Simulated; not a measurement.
# In12Co4, PBE: a self-consistent calculation at fixed positions

Program: an electronic-structure code (development build), plane waves with its own PAW datasets. The cell is strained, with displaced atoms. It was generated, and needn't be a real material.

## Input

Lengths are in Å, energies in eV and positions fractional. Keys for the starting density, mixing and convergence are left out.

```yaml
crystal:
  lattice:
    - [6.866642, 0.000341, 0.004358]
    - [0.000341, 6.864996, -0.010808]
    - [0.004522, -0.011216, 7.08005]
  atoms:
    - { symbol: In, position: [0.986516, 0.49419, 0.994707] }
    - { symbol: In, position: [0.006586, 0.510929, 0.496161] }
    - { symbol: In, position: [0.497576, 0.002986, 0.49968] }
    - { symbol: In, position: [0.510479, 0.004141, 0.995311] }
    - { symbol: Co, position: [0.341297, 0.357333, 0.008773] }
    - { symbol: Co, position: [0.153714, 0.829139, 0.514057] }
    - { symbol: Co, position: [0.669171, 0.653411, 0.997392] }
    - { symbol: Co, position: [0.853563, 0.156267, 0.493576] }
    - { symbol: In, position: [0.157753, 0.154792, 0.253416] }
    - { symbol: In, position: [0.34725, 0.657289, 0.760183] }
    - { symbol: In, position: [0.825119, 0.841255, 0.243263] }
    - { symbol: In, position: [0.654906, 0.332199, 0.74739] }
    - { symbol: In, position: [0.659352, 0.332097, 0.251072] }
    - { symbol: In, position: [0.849393, 0.847417, 0.748374] }
    - { symbol: In, position: [0.371649, 0.66413, 0.250937] }
    - { symbol: In, position: [0.152076, 0.153608, 0.751563] }
kpoints:
  mp_grid: { grid: [3, 3, 3], shift: [0.0, 0.0, 0.0] }
magnetization:
  spin_polarized: false
scf:
  occupations: { method: fermi_dirac }
  lower_state_search: "off"
hamiltonian:
  pseudopotentials: { kind: paw }
  xc: pbe
basis:
  ecutwfc: 420
```

## Result

- Free energy: -87678.4651 eV per cell, -5479.9041 eV per atom (its zero depends on the PAW datasets)
- Energy extrapolated to zero smearing: -87678.3561 eV per cell
- Valence electrons: 224
- k-points at the start of the run: 14
- Spin: not polarised

Electrons near each atom are the smooth valence density's integral over a sphere (radii in Å: In 1.40, Co 1.39). The spheres may overlap, only waves up to 11 Å⁻¹ are summed, and the values aren't ionic charges.

| Atom | Electrons |
|---|---|
| In 1 | 11.59 |
| In 2 | 11.58 |
| In 3 | 11.56 |
| In 4 | 11.56 |
| Co 5 | 16.68 |
| Co 6 | 16.78 |
| Co 7 | 16.87 |
| Co 8 | 16.74 |
| In 9 | 11.49 |
| In 10 | 11.52 |
| In 11 | 11.53 |
| In 12 | 11.50 |
| In 13 | 11.53 |
| In 14 | 11.54 |
| In 15 | 11.50 |
| In 16 | 11.49 |

Long-wave Fourier components of the smooth valence density, as its integral over the cell times exp(-iG·r), in electrons:

| h k l | d, Å | Re | Im |
|---|---|---|---|
| 0 0 1 | 7.080 | 0.68 | 0.56 |
| 1 0 0 | 6.867 | -0.02 | 3.20 |
| 0 1 0 | 6.865 | -0.30 | 0.85 |
| 0 1 -1 | 4.936 | -31.7 | -1.02 |
| 1 0 1 | 4.932 | -31.1 | 5.93 |
| 1 0 -1 | 4.926 | -35.8 | -0.42 |
| 0 1 1 | 4.921 | -35.9 | 0.78 |
| 1 1 0 | 4.855 | 2.55 | 0.59 |
| 1 -1 0 | 4.855 | 2.49 | 2.10 |
| 1 -1 1 | 4.010 | 42.8 | -1.50 |
| 1 1 -1 | 4.007 | -37.3 | -3.62 |
| 1 1 1 | 4.002 | -40.9 | 1.72 |
| 1 -1 -1 | 3.998 | 36.7 | 2.39 |
| 0 0 2 | 3.540 | 20.0 | -0.18 |

This state isn't known to be the ground state.
